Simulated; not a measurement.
# Pt4Sb4, r2SCAN: a self-consistent calculation at fixed positions

Program: an electronic-structure code (development build), plane waves with its own PAW datasets. The cell is a known structure type with other elements put in, at an estimated volume. It was generated, and needn't be a real material.

## Input

Lengths are in Å, energies in eV and positions fractional. Keys for the starting density, mixing and convergence are left out.

```yaml
crystal:
  lattice:
    - [6.211997, 0.0, 0.0]
    - [0.0, 4.015694, 0.0]
    - [0.0, 0.0, 6.608461]
  atoms:
    - { symbol: Pt, position: [0.9995, 0.25, 0.1908] }
    - { symbol: Pt, position: [0.5005, 0.75, 0.6908] }
    - { symbol: Pt, position: [0.4995, 0.25, 0.3092] }
    - { symbol: Pt, position: [0.0005, 0.75, 0.8092] }
    - { symbol: Sb, position: [0.185, 0.25, 0.59] }
    - { symbol: Sb, position: [0.315, 0.75, 0.09] }
    - { symbol: Sb, position: [0.685, 0.25, 0.91] }
    - { symbol: Sb, position: [0.815, 0.75, 0.41] }
kpoints:
  mp_grid: { grid: [3, 5, 3], shift: [0.0, 0.0, 0.0] }
magnetization:
  spin_polarized: false
scf:
  occupations: { method: fermi_dirac, width: 0.0267 }
  lower_state_search: "off"
hamiltonian:
  pseudopotentials: { kind: paw }
  xc: r2scan
basis:
  ecutwfc: 500
```

## Result

- Free energy: -76145.6121 eV per cell, -9518.2015 eV per atom (its zero depends on the PAW datasets)
- Energy extrapolated to zero smearing: -76145.6071 eV per cell
- Valence electrons: 132
- k-points at the start of the run: 12
- Spin: not polarised

Electrons near each atom are the smooth valence density's integral over a sphere (radii in Å: Pt 1.40, Sb 1.40). The spheres may overlap, only waves up to 11 Å⁻¹ are summed, and the values aren't ionic charges.

| Atom | Electrons |
|---|---|
| Pt 1 | 17.04 |
| Pt 2 | 17.04 |
| Pt 3 | 17.04 |
| Pt 4 | 17.04 |
| Sb 5 | 13.14 |
| Sb 6 | 13.14 |
| Sb 7 | 13.14 |
| Sb 8 | 13.14 |

Long-wave Fourier components of the smooth valence density, as the integral over the cell of the density times exp(-iG·r), in electrons:

| h k l | d, Å | Re | Im |
|---|---|---|---|
| 1 0 1 | 4.526 | 5.38 | 0.00 |
| 1 0 -1 | 4.526 | 5.38 | 0.00 |
| 0 1 1 | 3.432 | -24.5 | 0.00 |
| 0 1 -1 | 3.432 | 24.5 | 0.00 |
| 0 0 2 | 3.304 | -18.7 | 0.00 |
| 2 0 0 | 3.106 | 20.2 | 0.00 |
| 1 1 1 | 3.004 | 27.5 | 0.00 |
| 1 1 -1 | 3.004 | 27.5 | 0.00 |
| 1 -1 1 | 3.004 | -27.5 | 0.00 |
| 1 -1 -1 | 3.004 | -27.5 | 0.00 |
| 1 0 2 | 2.917 | -28.6 | 0.00 |
| 1 0 -2 | 2.917 | 28.6 | 0.00 |
| 2 0 1 | 2.811 | 13.4 | 0.00 |
| 2 0 -1 | 2.811 | -13.4 | 0.00 |

This state isn't known to be the ground state.
